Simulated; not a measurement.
# Hf4Si4Ni4, PBE: a self-consistent calculation at fixed positions

Program: an electronic-structure code (development build), plane waves with its own PAW datasets. The cell is disordered. It was generated, and needn't be a real material.

## Input

Lengths are in Å, energies in eV and positions fractional. Keys for the starting density, mixing and convergence are left out.

```yaml
crystal:
  lattice:
    - [5.98302, 0.160189, -0.563084]
    - [0.77522, 5.193739, 0.094116]
    - [1.349349, -0.652318, 6.314326]
  atoms:
    - { symbol: Hf, position: [0.455666, 0.576071, 0.947765] }
    - { symbol: Hf, position: [0.594826, 0.934452, 0.633389] }
    - { symbol: Hf, position: [0.807643, 0.136782, 0.037762] }
    - { symbol: Hf, position: [0.980988, 0.601545, 0.842127] }
    - { symbol: Si, position: [0.227563, 0.145975, 0.881467] }
    - { symbol: Si, position: [0.914377, 0.210832, 0.6107] }
    - { symbol: Si, position: [0.656831, 0.769016, 0.24084] }
    - { symbol: Si, position: [0.188148, 0.861344, 0.568688] }
    - { symbol: Ni, position: [0.111767, 0.823676, 0.228653] }
    - { symbol: Ni, position: [0.373417, 0.128947, 0.197327] }
    - { symbol: Ni, position: [0.566019, 0.435386, 0.53273] }
    - { symbol: Ni, position: [0.011393, 0.398862, 0.307474] }
kpoints:
  mp_grid: { grid: [3, 4, 3], shift: [0.5, 0.0, 0.0] }
magnetization:
  spin_polarized: false
scf:
  occupations: { method: fermi_dirac }
  lower_state_search: "off"
hamiltonian:
  pseudopotentials: { kind: paw }
  xc: pbe
basis:
  ecutwfc: 420
```

## Result

- Free energy: -88787.0362 eV per cell, -7398.9197 eV per atom (its zero depends on the PAW datasets)
- Energy extrapolated to zero smearing: -88786.8630 eV per cell
- Valence electrons: 192
- k-points at the start of the run: 19
- Spin: not polarised

Electrons near each atom are the smooth valence density's integral over a sphere (radii in Å: Hf 1.40, Si 1.40, Ni 1.38). The spheres may overlap, only waves up to 11 Å⁻¹ are summed, and the values aren't ionic charges.

| Atom | Electrons |
|---|---|
| Hf 1 | 24.06 |
| Hf 2 | 24.22 |
| Hf 3 | 24.15 |
| Hf 4 | 24.17 |
| Si 5 | 3.66 |
| Si 6 | 3.82 |
| Si 7 | 3.52 |
| Si 8 | 3.65 |
| Ni 9 | 17.71 |
| Ni 10 | 17.74 |
| Ni 11 | 17.54 |
| Ni 12 | 17.57 |

Long-wave Fourier components of the smooth valence density, as the integral over the cell of the density times exp(-iG·r), in electrons:

| h k l | d, Å | Re | Im |
|---|---|---|---|
| 0 0 1 | 6.431 | 24.8 | -3.49 |
| 1 0 0 | 5.877 | -5.38 | 12.1 |
| 0 1 0 | 5.161 | -8.02 | 2.21 |
| 1 0 1 | 4.634 | -8.17 | -24.0 |
| 1 1 0 | 4.275 | 2.61 | 10.4 |
| 0 1 -1 | 4.175 | 19.5 | 17.0 |
| 1 0 -1 | 4.093 | 39.0 | 15.4 |
| 0 1 1 | 3.890 | -26.8 | -13.8 |
| 1 1 1 | 3.611 | 14.7 | 0.74 |
| 1 -1 0 | 3.574 | -22.2 | 3.53 |
| 1 1 -1 | 3.511 | 30.6 | 18.8 |
| 1 -1 1 | 3.305 | -17.2 | 12.5 |
| 0 0 2 | 3.216 | -1.11 | -8.53 |
| 1 0 2 | 2.981 | -22.6 | 62.3 |

This state isn't known to be the ground state. Spin polarisation was switched off, and a magnetic state may lie much lower.
